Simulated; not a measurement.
# YZn2Ru3, a composed functional: a self-consistent calculation at fixed positions

Program: an electronic-structure code (development build), plane waves with its own PAW datasets. The cell is a known structure type with other elements put in, at an estimated volume. It was generated, and needn't be a real material.

## Input

Lengths are in Å, energies in eV and positions fractional. Keys for the starting density, mixing and convergence are left out.

```yaml
crystal:
  lattice:
    - [5.901511, 0.0, 0.0]
    - [-2.950756, 5.110864, 0.0]
    - [0.0, 0.0, 3.260313]
  atoms:
    - { symbol: "Y", position: [0.0, 0.0, 0.0] }
    - { symbol: Zn, position: [0.3333, 0.6667, 0.0] }
    - { symbol: Zn, position: [0.6666, 0.3333, 0.0] }
    - { symbol: Ru, position: [0.5, 0.0, 0.5] }
    - { symbol: Ru, position: [0.5, 0.5, 0.5] }
    - { symbol: Ru, position: [0.0, 0.5, 0.5] }
kpoints:
  mp_grid: { grid: [4, 4, 6], shift: [0.0, 0.0, 0.0] }
magnetization:
  spin_polarized: false
scf:
  occupations: { method: cold, width: 0.0215 }
  lower_state_search: "off"
hamiltonian:
  pseudopotentials: { kind: paw }
  xc: { exchange: r2scan, correlation: pbe }
basis:
  ecutwfc: 500
```

## Result

- Free energy: -28177.4714 eV per cell, -4696.2452 eV per atom (its zero depends on the PAW datasets)
- Energy extrapolated to zero smearing: -28177.4713 eV per cell
- Valence electrons: 83
- k-points at the start of the run: 28
- Spin: not polarised

Electrons near each atom are the smooth valence density's integral over a sphere (radii in Å: Y 1.40, Zn 1.40, Ru 1.40). The spheres may overlap, only waves up to 11 Å⁻¹ are summed, and the values aren't ionic charges.

| Atom | Electrons |
|---|---|
| Y 1 | 8.70 |
| Zn 2 | 12.37 |
| Zn 3 | 12.37 |
| Ru 4 | 15.29 |
| Ru 5 | 15.29 |
| Ru 6 | 15.29 |

Long-wave Fourier components of the smooth valence density, as its integral over the cell times exp(-iG·r), in electrons:

| h k l | d, Å | Re | Im |
|---|---|---|---|
| 0 1 0 | 5.111 | -15.7 | 0.00 |
| 1 0 0 | 5.111 | -15.7 | 0.00 |
| 1 -1 0 | 5.111 | -15.7 | 0.00 |
| 0 0 1 | 3.260 | -7.84 | 0.00 |
| 1 1 0 | 2.951 | 12.2 | 0.01 |
| 1 -2 0 | 2.951 | 12.2 | 0.01 |
| 2 -1 0 | 2.951 | 12.2 | 0.01 |
| 0 1 1 | 2.749 | 5.48 | 0.00 |
| 0 1 -1 | 2.749 | 5.48 | 0.00 |
| 1 0 1 | 2.749 | 5.48 | 0.00 |
| 1 0 -1 | 2.749 | 5.48 | 0.00 |
| 1 -1 1 | 2.749 | 5.48 | 0.00 |
| 1 -1 -1 | 2.749 | 5.48 | 0.00 |
| 0 2 0 | 2.555 | 21.0 | 0.00 |

This state isn't known to be the ground state.
